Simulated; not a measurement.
# SnRh2Cl6, PBE: a self-consistent calculation at fixed positions

Program: an electronic-structure code (development build), plane waves with its own PAW datasets. The cell is a known structure type with other elements put in, then strained and with its atoms displaced. It was generated, and needn't be a real material.

## Input

Lengths are in Å, energies in eV and positions fractional. Keys for the starting density, mixing and convergence are left out.

```yaml
crystal:
  lattice:
    - [-0.003223, 4.807966, 4.803897]
    - [4.794954, 0.000295, 4.800379]
    - [4.791843, 4.801337, 0.003406]
  atoms:
    - { symbol: Sn, position: [0.999014, 0.998954, 0.000328] }
    - { symbol: Rh, position: [0.258223, 0.234588, 0.253136] }
    - { symbol: Rh, position: [0.735244, 0.742855, 0.760716] }
    - { symbol: Cl, position: [0.773067, 0.251258, 0.224417] }
    - { symbol: Cl, position: [0.240597, 0.762994, 0.22954] }
    - { symbol: Cl, position: [0.247748, 0.762902, 0.762723] }
    - { symbol: Cl, position: [0.775924, 0.222831, 0.764302] }
    - { symbol: Cl, position: [0.231961, 0.239133, 0.768812] }
    - { symbol: Cl, position: [0.768481, 0.749399, 0.239511] }
kpoints:
  mp_grid: { grid: [3, 3, 3], shift: [0.0, 0.0, 0.0] }
magnetization:
  spin_polarized: false
scf:
  occupations: { method: fermi_dirac }
  lower_state_search: "off"
hamiltonian:
  pseudopotentials: { kind: paw }
  xc: pbe
basis:
  ecutwfc: 420
```

## Result

- Free energy: -25303.2007 eV per cell, -2811.4667 eV per atom (its zero depends on the PAW datasets)
- Energy extrapolated to zero smearing: -25302.7796 eV per cell
- Valence electrons: 90
- k-points at the start of the run: 14
- Spin: not polarised

Electrons near each atom are the smooth valence density's integral over a sphere (radii in Å: Sn 1.40, Rh 1.40, Cl 1.28). The spheres may overlap, only waves up to 11 Å⁻¹ are summed, and the values aren't ionic charges.

| Atom | Electrons |
|---|---|
| Sn 1 | 13.00 |
| Rh 2 | 15.49 |
| Rh 3 | 15.49 |
| Cl 4 | 6.27 |
| Cl 5 | 6.29 |
| Cl 6 | 6.28 |
| Cl 7 | 6.32 |
| Cl 8 | 6.29 |
| Cl 9 | 6.26 |

Long-wave Fourier components of the smooth valence density, as its integral over the cell times exp(-iG·r), in electrons:

| h k l | d, Å | Re | Im |
|---|---|---|---|
| 1 0 0 | 5.548 | 12.8 | -0.13 |
| 1 1 1 | 5.543 | 14.7 | 0.09 |
| 0 1 0 | 5.542 | 14.4 | 0.19 |
| 0 0 1 | 5.537 | 15.8 | 0.01 |
| 1 0 1 | 4.804 | -5.93 | 0.46 |
| 1 1 0 | 4.800 | -6.05 | -4.02 |
| 0 1 1 | 4.795 | -6.10 | 0.12 |
| 2 1 1 | 3.398 | 24.0 | 0.93 |
| 1 -1 0 | 3.396 | 24.1 | -0.54 |
| 0 1 -1 | 3.393 | 24.1 | 1.36 |
| 1 0 -1 | 3.393 | 24.2 | 1.64 |
| 1 2 1 | 3.393 | 23.9 | 3.95 |
| 1 1 2 | 3.392 | 24.3 | 0.02 |
| 2 0 1 | 2.899 | 9.33 | 0.20 |

This state isn't known to be the ground state.
